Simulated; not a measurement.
# Ba2BiYO6, PBE: a self-consistent calculation at fixed positions

Program: an electronic-structure code (development build), plane waves with its own PAW datasets. The cell matches entry 2002487 of the Crystallography Open Database, at 1.022 times its volume per atom.

## Input

Lengths are in Å, energies in eV and positions fractional. Keys for the starting density, mixing and convergence are left out.

```yaml
crystal:
  lattice:
    - [0.0, 4.315471, 4.315471]
    - [4.315471, 0.0, 4.315471]
    - [4.315471, 4.315471, 0.0]
  atoms:
    - { symbol: Ba, position: [0.25, 0.25, 0.25] }
    - { symbol: Ba, position: [0.75, 0.75, 0.75] }
    - { symbol: Bi, position: [0.0, 0.0, 0.0] }
    - { symbol: "Y", position: [0.5, 0.5, 0.5] }
    - { symbol: O, position: [0.754, 0.246, 0.246] }
    - { symbol: O, position: [0.246, 0.754, 0.246] }
    - { symbol: O, position: [0.246, 0.754, 0.754] }
    - { symbol: O, position: [0.754, 0.246, 0.754] }
    - { symbol: O, position: [0.246, 0.246, 0.754] }
    - { symbol: O, position: [0.754, 0.754, 0.246] }
kpoints:
  mp_grid: { grid: [4, 4, 4], shift: [0.0, 0.0, 0.0] }
magnetization:
  spin_polarized: false
scf:
  occupations: { method: gaussian, width: 0.1184 }
  lower_state_search: "off"
hamiltonian:
  pseudopotentials: { kind: paw }
  xc: pbe
basis:
  ecutwfc: 420
```

## Result

- Free energy: -31558.1500 eV per cell, -3155.8150 eV per atom (its zero depends on the PAW datasets)
- Energy extrapolated to zero smearing: -31558.1500 eV per cell
- Valence electrons: 82
- k-points at the start of the run: 8
- Spin: not polarised

Electrons near each atom are the smooth valence density's integral over a sphere (radii in Å: Ba 1.40, Bi 1.40, Y 1.40, O 0.95). The spheres may overlap, only waves up to 11 Å⁻¹ are summed, and the values aren't ionic charges.

| Atom | Electrons |
|---|---|
| Ba 1 | 7.33 |
| Ba 2 | 7.33 |
| Bi 3 | 13.10 |
| Y 4 | 9.25 |
| O 5 | 5.66 |
| O 6 | 5.66 |
| O 7 | 5.66 |
| O 8 | 5.66 |
| O 9 | 5.66 |
| O 10 | 5.66 |

Long-wave Fourier components of the smooth valence density, as its integral over the cell times exp(-iG·r), in electrons:

| h k l | d, Å | Re | Im |
|---|---|---|---|
| 0 0 1 | 4.983 | 4.14 | 0.00 |
| 0 1 0 | 4.983 | 4.14 | 0.00 |
| 1 0 0 | 4.983 | 4.14 | 0.00 |
| 1 1 1 | 4.983 | 4.14 | 0.00 |
| 0 1 1 | 4.316 | 17.1 | 0.00 |
| 1 0 1 | 4.316 | 17.1 | 0.00 |
| 1 1 0 | 4.316 | 17.1 | 0.00 |
| 0 1 -1 | 3.051 | 11.1 | 0.00 |
| 1 0 -1 | 3.051 | 11.1 | 0.00 |
| 1 1 2 | 3.051 | 11.1 | 0.00 |
| 1 2 1 | 3.051 | 11.1 | 0.00 |
| 1 -1 0 | 3.051 | 11.1 | 0.00 |
| 2 1 1 | 3.051 | 11.1 | 0.00 |
| 0 1 2 | 2.602 | 1.99 | 0.00 |

This state isn't known to be the ground state.
